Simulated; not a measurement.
# As2Cu6S8, PBE: a self-consistent calculation at fixed positions

Program: an electronic-structure code (development build), plane waves with its own PAW datasets. The cell is strained, with displaced atoms. It was generated, and needn't be a real material.

## Input

Lengths are in Å, energies in eV and positions fractional. Keys for the starting density, mixing and convergence are left out.

```yaml
crystal:
  lattice:
    - [6.420775, 0.057728, 0.011145]
    - [0.066396, 7.265624, 0.000333]
    - [0.010662, 0.000277, 6.150933]
  atoms:
    - { symbol: As, position: [0.799083, 0.00964, 0.000869] }
    - { symbol: As, position: [0.15741, 0.481906, 0.463891] }
    - { symbol: Cu, position: [0.140576, 0.002593, 0.51007] }
    - { symbol: Cu, position: [0.862325, 0.486137, 0.981961] }
    - { symbol: Cu, position: [0.360523, 0.200481, 0.960233] }
    - { symbol: Cu, position: [0.68381, 0.298099, 0.508443] }
    - { symbol: Cu, position: [0.665753, 0.72652, 0.461006] }
    - { symbol: Cu, position: [0.356591, 0.782679, 0.998185] }
    - { symbol: S, position: [0.86157, 0.977749, 0.356221] }
    - { symbol: S, position: [0.171428, 0.522437, 0.879297] }
    - { symbol: S, position: [0.144582, 0.014026, 0.862963] }
    - { symbol: S, position: [0.825704, 0.529768, 0.382183] }
    - { symbol: S, position: [0.318551, 0.252105, 0.337445] }
    - { symbol: S, position: [0.654419, 0.262484, 0.865987] }
    - { symbol: S, position: [0.60686, 0.736157, 0.85904] }
    - { symbol: S, position: [0.333616, 0.703056, 0.373088] }
kpoints:
  mp_grid: { grid: [3, 3, 3], shift: [0.5, 0.0, 0.0] }
magnetization:
  spin_polarized: false
scf:
  occupations: { method: fermi_dirac }
  lower_state_search: "off"
hamiltonian:
  pseudopotentials: { kind: paw }
  xc: pbe
basis:
  ecutwfc: 420
```

## Result

- Free energy: -56677.7302 eV per cell, -3542.3581 eV per atom (its zero depends on the PAW datasets)
- Energy extrapolated to zero smearing: -56677.6684 eV per cell
- Valence electrons: 192
- k-points at the start of the run: 14
- Spin: not polarised

Electrons near each atom are the smooth valence density's integral over a sphere (radii in Å: As 1.40, Cu 1.40, S 1.32). The spheres may overlap, only waves up to 11 Å⁻¹ are summed, and the values aren't ionic charges.

| Atom | Electrons |
|---|---|
| As 1 | 14.21 |
| As 2 | 14.62 |
| Cu 3 | 18.93 |
| Cu 4 | 18.79 |
| Cu 5 | 19.16 |
| Cu 6 | 18.74 |
| Cu 7 | 19.42 |
| Cu 8 | 19.32 |
| S 9 | 5.62 |
| S 10 | 5.39 |
| S 11 | 5.67 |
| S 12 | 6.28 |
| S 13 | 5.52 |
| S 14 | 5.77 |
| S 15 | 5.82 |
| S 16 | 5.64 |

Long-wave Fourier components of the smooth valence density, as its integral over the cell times exp(-iG·r), in electrons:

| h k l | d, Å | Re | Im |
|---|---|---|---|
| 0 1 0 | 7.265 | -1.10 | -1.37 |
| 1 0 0 | 6.420 | -4.60 | 3.64 |
| 0 0 1 | 6.151 | 0.81 | 1.05 |
| 1 1 0 | 4.854 | -1.83 | -21.1 |
| 1 -1 0 | 4.768 | -3.72 | -12.3 |
| 0 1 1 | 4.694 | 15.7 | 2.53 |
| 0 1 -1 | 4.694 | -1.35 | -4.94 |
| 1 0 1 | 4.449 | -6.75 | -10.9 |
| 1 0 -1 | 4.434 | -12.5 | -6.79 |
| 1 1 1 | 3.816 | -12.4 | 5.86 |
| 1 1 -1 | 3.806 | -17.6 | -0.24 |
| 1 -1 1 | 3.773 | -13.8 | -2.59 |
| 1 -1 -1 | 3.764 | -32.6 | 5.63 |
| 0 2 0 | 3.632 | -2.09 | 1.13 |

This state isn't known to be the ground state.
